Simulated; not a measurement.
# Pb2CoTeO6, a composed functional: a self-consistent calculation at fixed positions

Program: an electronic-structure code (development build), plane waves with its own PAW datasets. The cell matches entry 2002812 of the Crystallography Open Database, at 1.030 times its volume per atom.

## Input

Lengths are in Å, energies in eV and positions fractional. Keys for the starting density, mixing and convergence are left out.

```yaml
crystal:
  lattice:
    - [-2.858517, 2.858517, 4.04134]
    - [2.858517, -2.858517, 4.04134]
    - [2.858517, 2.858517, -4.04134]
  atoms:
    - { symbol: Pb, position: [0.25, 0.75, 0.5] }
    - { symbol: Pb, position: [0.75, 0.25, 0.5] }
    - { symbol: Co, position: [0.0, 0.0, 0.0] }
    - { symbol: Te, position: [0.5, 0.5, 0.0] }
    - { symbol: O, position: [0.26145, 0.26145, 0.5229] }
    - { symbol: O, position: [0.26145, 0.73855, 0.0] }
    - { symbol: O, position: [0.73855, 0.73855, 0.4771] }
    - { symbol: O, position: [0.73855, 0.26145, 0.0] }
    - { symbol: O, position: [0.2596, 0.2596, 0.0] }
    - { symbol: O, position: [0.7404, 0.7404, 0.0] }
kpoints:
  mp_grid: { grid: [4, 4, 5], shift: [0.0, 0.0, 0.0] }
magnetization:
  spin_polarized: false
scf:
  occupations: { method: tetrahedron }
  lower_state_search: "off"
hamiltonian:
  pseudopotentials: { kind: paw }
  xc: { exchange: r2scan, correlation: pbe }
basis:
  ecutwfc: 500
```

## Result

- Free energy: -39370.4625 eV per cell, -3937.0462 eV per atom (its zero depends on the PAW datasets)
- Valence electrons: 97
- k-points at the start of the run: 27
- Spin: not polarised

Electrons near each atom are the smooth valence density's integral over a sphere (radii in Å: Pb 1.40, Co 1.39, Te 1.40, O 0.95). The spheres may overlap, only waves up to 11 Å⁻¹ are summed, and the values aren't ionic charges.

| Atom | Electrons |
|---|---|
| Pb 1 | 11.71 |
| Pb 2 | 11.71 |
| Co 3 | 16.37 |
| Te 4 | 15.25 |
| O 5 | 5.75 |
| O 6 | 5.75 |
| O 7 | 5.75 |
| O 8 | 5.75 |
| O 9 | 5.75 |
| O 10 | 5.75 |

Long-wave Fourier components of the smooth valence density, as its integral over the cell times exp(-iG·r), in electrons:

| h k l | d, Å | Re | Im |
|---|---|---|---|
| 0 1 0 | 4.668 | 0.33 | 0.00 |
| 0 1 -1 | 4.668 | 0.33 | 0.00 |
| 1 0 0 | 4.668 | 0.33 | 0.00 |
| 1 0 -1 | 4.668 | 0.33 | 0.00 |
| 0 0 1 | 4.043 | 16.8 | 0.00 |
| 1 -1 0 | 4.043 | 16.8 | 0.00 |
| 1 1 -1 | 4.041 | 16.7 | 0.00 |
| 1 -1 1 | 2.858 | 26.4 | 0.00 |
| 1 -1 -1 | 2.858 | 26.4 | 0.00 |
| 0 2 -1 | 2.858 | 26.4 | 0.00 |
| 1 1 0 | 2.858 | 26.4 | 0.00 |
| 1 1 -2 | 2.858 | 26.4 | 0.00 |
| 2 0 -1 | 2.858 | 26.4 | 0.00 |
| 0 1 1 | 2.438 | 4.20 | 0.00 |

This state isn't known to be the ground state.
